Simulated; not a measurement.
# Lu4In4Rh4, r2SCAN: a self-consistent calculation at fixed positions

Program: an electronic-structure code (development build), plane waves with its own PAW datasets. The cell is a slab in vacuum. It was generated, and needn't be a real material.

## Input

Lengths are in Å, energies in eV and positions fractional. Keys for the starting density, mixing and convergence are left out.

```yaml
crystal:
  lattice:
    - [4.241205, 0.0, 0.0]
    - [0.017853, -7.106805, 0.0]
    - [0.0, 0.0, 24.99550004]
  atoms:
    - { symbol: Lu, position: [0.218259, 0.010145, 0.4668692] }
    - { symbol: Lu, position: [0.805629, 0.466259, 0.6376125] }
    - { symbol: Lu, position: [0.253352, 0.560364, 0.41621363] }
    - { symbol: Lu, position: [0.73858, 0.955562, 0.58772385] }
    - { symbol: In, position: [0.242586, 0.16462, 0.34006121] }
    - { symbol: In, position: [0.736598, 0.347527, 0.50940664] }
    - { symbol: In, position: [0.250944, 0.619558, 0.54804185] }
    - { symbol: In, position: [0.78019, 0.856895, 0.37605105] }
    - { symbol: Rh, position: [0.215398, 0.775536, 0.65993879] }
    - { symbol: Rh, position: [0.753137, 0.766139, 0.48588033] }
    - { symbol: Rh, position: [0.234029, 0.289458, 0.5857123] }
    - { symbol: Rh, position: [0.732802, 0.268146, 0.39932413] }
kpoints:
  mp_grid: { grid: [4, 3, 1], shift: [0.5, 0.0, 0.0] }
magnetization:
  spin_polarized: false
scf:
  occupations: { method: fermi_dirac, width: 0.0609 }
  lower_state_search: "off"
hamiltonian:
  pseudopotentials: { kind: paw }
  xc: r2scan
efield:
  axis: 3
  dipole_correction: true
basis:
  ecutwfc: 500
```

## Result

- Free energy: -107085.2539 eV per cell, -8923.7712 eV per atom (its zero depends on the PAW datasets)
- Energy extrapolated to zero smearing: -107085.2091 eV per cell
- Valence electrons: 220
- k-points at the start of the run: 6
- Spin: not polarised

Electrons near each atom are the smooth valence density's integral over a sphere (radii in Å: Lu 1.40, In 1.40, Rh 1.40). The spheres may overlap, only waves up to 11 Å⁻¹ are summed, and the values aren't ionic charges.

| Atom | Electrons |
|---|---|
| Lu 1 | 22.82 |
| Lu 2 | 22.83 |
| Lu 3 | 22.74 |
| Lu 4 | 22.72 |
| In 5 | 11.42 |
| In 6 | 11.51 |
| In 7 | 11.64 |
| In 8 | 11.48 |
| Rh 9 | 16.01 |
| Rh 10 | 16.36 |
| Rh 11 | 16.33 |
| Rh 12 | 16.22 |

Long-wave Fourier components of the smooth valence density, as its integral over the cell times exp(-iG·r), in electrons:

| h k l | d, Å | Re | Im |
|---|---|---|---|
| 0 0 1 | 24.995 | -178 | 10.4 |
| 0 0 2 | 12.498 | 81.0 | -10.3 |
| 0 0 3 | 8.332 | 10.4 | -1.46 |
| 0 1 0 | 7.107 | -2.29 | 6.49 |
| 0 1 1 | 6.836 | -12.4 | -16.9 |
| 0 1 -1 | 6.836 | 12.4 | 5.63 |
| 0 0 4 | 6.249 | -50.8 | 16.3 |
| 0 1 2 | 6.178 | 15.8 | 15.3 |
| 0 1 -2 | 6.178 | -3.71 | -5.95 |
| 0 1 3 | 5.407 | -6.33 | -4.22 |
| 0 1 -3 | 5.407 | -19.7 | -8.63 |
| 0 0 5 | 4.999 | 39.5 | -23.4 |
| 0 1 4 | 4.693 | -4.22 | -3.85 |
| 0 1 -4 | 4.693 | 37.5 | 26.1 |

This state isn't known to be the ground state.
